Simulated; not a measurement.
# NiGa8N9, PBEsol +U: a self-consistent calculation at fixed positions

Program: an electronic-structure code (development build), plane waves with its own PAW datasets. The cell is a slab in vacuum. It was generated, and needn't be a real material.

## Input

Lengths are in Å, energies in eV and positions fractional. Keys for the starting density, mixing and convergence are left out.

```yaml
crystal:
  lattice:
    - [9.78504025, 0.0, 0.0]
    - [-4.89252013, 8.47409343, 0.0]
    - [0.0, 0.0, 12.0]
  atoms:
    - { symbol: Ni, position: [0.0, 0.0, 0.5], spin: 3.0 }
    - { symbol: Ga, position: [0.0, 0.333333333, 0.5] }
    - { symbol: Ga, position: [0.0, 0.666666667, 0.5] }
    - { symbol: Ga, position: [0.333333333, 0.0, 0.5] }
    - { symbol: Ga, position: [0.333333333, 0.333333333, 0.5] }
    - { symbol: Ga, position: [0.333333333, 0.666666667, 0.5] }
    - { symbol: Ga, position: [0.666666667, 0.0, 0.5] }
    - { symbol: Ga, position: [0.666666667, 0.333333333, 0.5] }
    - { symbol: Ga, position: [0.666666667, 0.666666667, 0.5] }
    - { symbol: "N", position: [0.111111111, 0.222222222, 0.5] }
    - { symbol: "N", position: [0.111111111, 0.555555556, 0.5] }
    - { symbol: "N", position: [0.111111111, 0.888888889, 0.5] }
    - { symbol: "N", position: [0.444444444, 0.222222222, 0.5] }
    - { symbol: "N", position: [0.444444444, 0.555555556, 0.5] }
    - { symbol: "N", position: [0.444444444, 0.888888889, 0.5] }
    - { symbol: "N", position: [0.777777778, 0.222222222, 0.5] }
    - { symbol: "N", position: [0.777777778, 0.555555556, 0.5] }
    - { symbol: "N", position: [0.777777778, 0.888888889, 0.5] }
kpoints:
  mp_grid: { grid: [2, 2, 1], shift: [0.0, 0.0, 0.0] }
magnetization:
  spin_polarized: true
scf:
  occupations: { method: fermi_dirac }
hamiltonian:
  pseudopotentials: { kind: paw }
  xc: pbesol
  hubbard:
    projectors: all-electron-ortho-atomic
    sites: [{ species: Ni, l: d, u_eff: 6.0 }]
basis:
  ecutwfc: 420
```

## Result

- Free energy: -39152.8076 eV per cell, -2175.1560 eV per atom (its zero depends on the PAW datasets)
- Energy extrapolated to zero smearing: -39152.7345 eV per cell
- Valence electrons: 167
- k-points at the start of the run: 4 (the crystal's symmetry wasn't imposed)
- Spin: collinear
- Total spin moment of the cell: about 2.9 μB

Electrons near each atom are the smooth valence density's integral over a sphere (radii in Å: Ni 1.38, Ga 1.40, N 1.02). The spheres may overlap, only waves up to 11 Å⁻¹ are summed, and the values aren't ionic charges. The spin moments are the program's own, from other spheres that don't overlap.

| Atom | Electrons | Spin moment, μB |
|---|---|---|
| Ni 1 | 17.93 | 1.58 |
| Ga 2 | 12.74 | 0.01 |
| Ga 3 | 12.74 | 0.01 |
| Ga 4 | 12.74 | 0.01 |
| Ga 5 | 12.74 | 0.01 |
| Ga 6 | 12.73 | 0.00 |
| Ga 7 | 12.74 | 0.01 |
| Ga 8 | 12.74 | 0.00 |
| Ga 9 | 12.74 | 0.01 |
| N 10 | 4.87 | 0.21 |
| N 11 | 4.92 | 0.04 |
| N 12 | 4.87 | 0.21 |
| N 13 | 4.92 | 0.01 |
| N 14 | 4.92 | 0.04 |
| N 15 | 4.92 | 0.04 |
| N 16 | 4.92 | 0.01 |
| N 17 | 4.92 | 0.01 |
| N 18 | 4.87 | 0.21 |

Eigenvalues of the Hubbard occupation matrices (spin up; spin down):

- Ni 1 3d: 0.98 0.99 0.99 1.00 1.00; 0.22 0.22 0.94 0.94 0.97

Long-wave Fourier components of the smooth valence density, as its integral over the cell times exp(-iG·r), in electrons:

| h k l | d, Å | Re | Im |
|---|---|---|---|
| 0 0 1 | 12.000 | -162 | 0.00 |
| 1 -1 0 | 8.474 | 5.07 | 0.00 |
| 1 0 0 | 8.474 | 5.07 | 0.00 |
| 0 1 0 | 8.474 | 5.07 | 0.00 |
| 1 -1 1 | 6.922 | -5.01 | 0.00 |
| 1 -1 -1 | 6.922 | -5.01 | 0.00 |
| 1 0 1 | 6.922 | -5.01 | 0.00 |
| 1 0 -1 | 6.922 | -5.01 | 0.00 |
| 0 1 1 | 6.922 | -5.01 | 0.00 |
| 0 1 -1 | 6.922 | -5.01 | 0.00 |
| 0 0 2 | 6.000 | 150 | 0.00 |
| 1 -1 2 | 4.897 | 4.83 | 0.00 |
| 1 -1 -2 | 4.897 | 4.83 | 0.00 |
| 1 0 2 | 4.897 | 4.83 | 0.00 |

This state isn't known to be the ground state.
